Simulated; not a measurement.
# RhCl2Ca2O2, r2SCAN with spin-orbit coupling: a self-consistent calculation at fixed positions

Program: an electronic-structure code (development build), plane waves with its own PAW datasets. The cell is a known structure type with other elements put in, then strained and with its atoms displaced. It was generated, and needn't be a real material.

## Input

Lengths are in Å, energies in eV and positions fractional. Keys for the starting density, mixing and convergence are left out.

```yaml
crystal:
  lattice:
    - [-0.013554, 3.890615, 0.004208]
    - [3.87584, -0.013554, 0.005789]
    - [1.919894, 1.930353, -7.46274]
  atoms:
    - { symbol: Rh, position: [0.490455, 0.51191, 0.99646], spin: 1, spin_axis: [-0.00348, 0.99999, 0.00108] }
    - { symbol: Cl, position: [0.301325, 0.317682, 0.361222] }
    - { symbol: Cl, position: [0.682506, 0.683242, 0.639567] }
    - { symbol: Ca, position: [0.112051, 0.107064, 0.79217] }
    - { symbol: Ca, position: [0.873514, 0.888558, 0.206643] }
    - { symbol: O, position: [0.498033, 0.978682, 0.002889] }
    - { symbol: O, position: [0.982097, 0.503391, 0.001111] }
kpoints:
  mp_grid: { grid: [5, 5, 3], shift: [0.5, 0.5, 0.0] }
magnetization:
  noncollinear: true
  spin_orbit: true
scf:
  occupations: { method: fermi_dirac }
hamiltonian:
  pseudopotentials: { kind: paw_fr }
  xc: r2scan
basis:
  ecutwfc: 500
```

## Result

- Free energy: -13363.0595 eV per cell, -1909.0085 eV per atom (its zero depends on the PAW datasets)
- Energy extrapolated to zero smearing: -13363.0293 eV per cell
- Valence electrons: 63
- k-points at the start of the run: 75
- Spin: spinor wavefunctions
- Total spin moment of the cell: about (0.0, 1.0, 0.0) μB

Electrons near each atom are the smooth valence density's integral over a sphere (radii in Å: Rh 1.40, Cl 1.28, Ca 1.40, O 0.95). The spheres may overlap, only waves up to 11 Å⁻¹ are summed, and the values aren't ionic charges. The spin moments are the program's own, under a smooth weight round each atom that overlaps its neighbours', so an atom can show some of a neighbour's spin and they needn't add up to the total.

| Atom | Electrons | Spin moment (x, y, z), μB |
|---|---|---|
| Rh 1 | 17.08 | 0.00, 0.64, 0.00 |
| Cl 2 | 6.28 | 0.00, 0.06, 0.00 |
| Cl 3 | 6.28 | 0.00, 0.07, 0.00 |
| Ca 4 | 8.45 | 0.00, 0.00, 0.00 |
| Ca 5 | 8.47 | 0.00, 0.00, 0.00 |
| O 6 | 5.87 | 0.00, 0.08, 0.00 |
| O 7 | 5.84 | 0.00, 0.07, 0.00 |

Long-wave Fourier components of the smooth valence density, as its integral over the cell times exp(-iG·r), in electrons:

| h k l | d, Å | Re | Im |
|---|---|---|---|
| 0 0 1 | 7.468 | 23.8 | 0.23 |
| 1 0 0 | 3.767 | -6.15 | 0.02 |
| 1 0 1 | 3.763 | -5.60 | -0.12 |
| 0 1 0 | 3.754 | -6.00 | 1.85 |
| 0 1 1 | 3.749 | -5.68 | 1.58 |
| 0 0 2 | 3.734 | 9.68 | 0.23 |
| 1 0 -1 | 3.069 | -9.18 | 0.16 |
| 0 1 -1 | 3.063 | -8.38 | 1.77 |
| 1 0 2 | 3.062 | -6.75 | -0.42 |
| 0 1 2 | 3.054 | -7.57 | 0.77 |
| 1 -1 0 | 2.755 | 17.9 | 1.95 |
| 1 1 1 | 2.736 | 17.7 | 0.11 |
| 1 -1 1 | 2.586 | 1.07 | 1.47 |
| 1 -1 -1 | 2.585 | -0.48 | 0.75 |

This state isn't known to be the ground state.
